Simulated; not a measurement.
# Br2LuSn, a composed functional: a self-consistent calculation at fixed positions

Program: an electronic-structure code (development build), plane waves with its own PAW datasets. The cell is a known structure type with other elements put in, then strained and with its atoms displaced. It was generated, and needn't be a real material.

## Input

Lengths are in Å, energies in eV and positions fractional. Keys for the starting density, mixing and convergence are left out.

```yaml
crystal:
  lattice:
    - [-0.067194, 3.616468, 3.601746]
    - [3.602398, -0.059405, 3.593957]
    - [3.602169, 3.60845, -0.059176]
  atoms:
    - { symbol: Br, position: [0.315384, 0.29627, 0.259484] }
    - { symbol: Br, position: [0.690879, 0.703631, 0.834716] }
    - { symbol: Lu, position: [0.528893, 0.435005, 0.487054] }
    - { symbol: Sn, position: [0.983712, 0.95683, 0.034336] }
kpoints:
  mp_grid: { grid: [4, 4, 4], shift: [0.5, 0.0, 0.5] }
magnetization:
  spin_polarized: false
scf:
  occupations: { method: fermi_dirac, width: 0.0179 }
  lower_state_search: "off"
hamiltonian:
  pseudopotentials: { kind: paw }
  xc: { exchange: rpbe, correlation: lda }
basis:
  ecutwfc: 420
```

## Result

- Free energy: -26574.4481 eV per cell, -6643.6120 eV per atom (its zero depends on the PAW datasets)
- Energy extrapolated to zero smearing: -26574.4442 eV per cell
- Valence electrons: 53
- k-points at the start of the run: 32
- Spin: not polarised

Electrons near each atom are the smooth valence density's integral over a sphere (radii in Å: Br 1.40, Lu 1.40, Sn 1.40). The spheres may overlap, only waves up to 11 Å⁻¹ are summed, and the values aren't ionic charges.

| Atom | Electrons |
|---|---|
| Br 1 | 6.39 |
| Br 2 | 6.26 |
| Lu 3 | 22.96 |
| Sn 4 | 12.26 |

Long-wave Fourier components of the smooth valence density, as its integral over the cell times exp(-iG·r), in electrons:

| h k l | d, Å | Re | Im |
|---|---|---|---|
| 1 0 0 | 4.229 | -12.8 | 4.82 |
| 0 1 0 | 4.217 | -11.0 | -5.20 |
| 0 0 1 | 4.217 | -7.95 | -4.52 |
| 1 1 1 | 4.126 | -5.26 | -5.68 |
| 1 0 1 | 3.641 | 21.0 | -0.55 |
| 0 1 1 | 3.635 | 18.7 | 11.7 |
| 1 1 0 | 3.627 | 21.3 | 7.80 |
| 1 -1 0 | 2.597 | 24.6 | -10.1 |
| 1 0 -1 | 2.592 | 25.2 | -0.94 |
| 0 1 -1 | 2.588 | 24.6 | 9.41 |
| 2 1 1 | 2.551 | 24.6 | 2.83 |
| 1 1 2 | 2.549 | 24.3 | 3.26 |
| 1 2 1 | 2.544 | 20.7 | 12.1 |
| 1 -1 -1 | 2.212 | -4.13 | 9.27 |

This state isn't known to be the ground state.
